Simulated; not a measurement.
# Cs3GaF6, PBEsol: a self-consistent calculation at fixed positions

Program: an electronic-structure code (development build), plane waves with its own PAW datasets. The cell is strained, with displaced atoms. It was generated, and needn't be a real material.

## Input

Lengths are in Å, energies in eV and positions fractional. Keys for the starting density, mixing and convergence are left out.

```yaml
crystal:
  lattice:
    - [-0.017913, 4.926229, 4.785976]
    - [4.732627, 0.066571, 4.701493]
    - [4.638084, 4.747203, 0.161114]
  atoms:
    - { symbol: Cs, position: [0.745781, 0.755612, 0.743982] }
    - { symbol: Cs, position: [0.259077, 0.245821, 0.251743] }
    - { symbol: Cs, position: [4.0e-06, 0.995413, 0.998808] }
    - { symbol: Ga, position: [0.499096, 0.496059, 0.503309] }
    - { symbol: F, position: [0.301721, 0.715411, 0.687962] }
    - { symbol: F, position: [0.701368, 0.300439, 0.705355] }
    - { symbol: F, position: [0.702428, 0.302161, 0.28844] }
    - { symbol: F, position: [0.293337, 0.713837, 0.288693] }
    - { symbol: F, position: [0.702356, 0.696853, 0.305299] }
    - { symbol: F, position: [0.291501, 0.294745, 0.699427] }
kpoints:
  mp_grid: { grid: [3, 4, 4], shift: [0.0, 0.0, 0.0] }
magnetization:
  spin_polarized: false
scf:
  occupations: { method: cold, width: 0.1172 }
  lower_state_search: "off"
hamiltonian:
  pseudopotentials: { kind: paw }
  xc: pbesol
basis:
  ecutwfc: 420
```

## Result

- Free energy: -25314.3069 eV per cell, -2531.4307 eV per atom (its zero depends on the PAW datasets)
- Energy extrapolated to zero smearing: -25314.3069 eV per cell
- Valence electrons: 82
- k-points at the start of the run: 26
- Spin: not polarised

Electrons near each atom are the smooth valence density's integral over a sphere (radii in Å: Cs 1.40, Ga 1.40, F 0.96). The spheres may overlap, only waves up to 11 Å⁻¹ are summed, and the values aren't ionic charges.

| Atom | Electrons |
|---|---|
| Cs 1 | 6.67 |
| Cs 2 | 6.67 |
| Cs 3 | 6.74 |
| Ga 4 | 13.04 |
| F 5 | 6.70 |
| F 6 | 6.69 |
| F 7 | 6.69 |
| F 8 | 6.68 |
| F 9 | 6.71 |
| F 10 | 6.69 |

Long-wave Fourier components of the smooth valence density, as its integral over the cell times exp(-iG·r), in electrons:

| h k l | d, Å | Re | Im |
|---|---|---|---|
| 1 0 0 | 5.553 | -17.0 | -0.14 |
| 1 1 1 | 5.529 | -15.1 | 0.02 |
| 0 1 0 | 5.426 | -15.7 | 0.18 |
| 0 0 1 | 5.282 | -17.1 | -0.06 |
| 1 0 1 | 4.798 | 20.1 | 0.37 |
| 0 1 1 | 4.693 | 20.3 | -0.25 |
| 1 1 0 | 4.658 | 20.3 | -1.05 |
| 2 1 1 | 3.433 | 12.6 | -0.54 |
| 1 -1 0 | 3.396 | 12.7 | -1.47 |
| 1 2 1 | 3.335 | 12.2 | -0.23 |
| 1 1 2 | 3.315 | 12.1 | -0.57 |
| 1 0 -1 | 3.278 | 12.7 | 0.48 |
| 0 1 -1 | 3.258 | 12.0 | -0.87 |
| 2 0 1 | 2.937 | -2.94 | 0.32 |

This state isn't known to be the ground state.
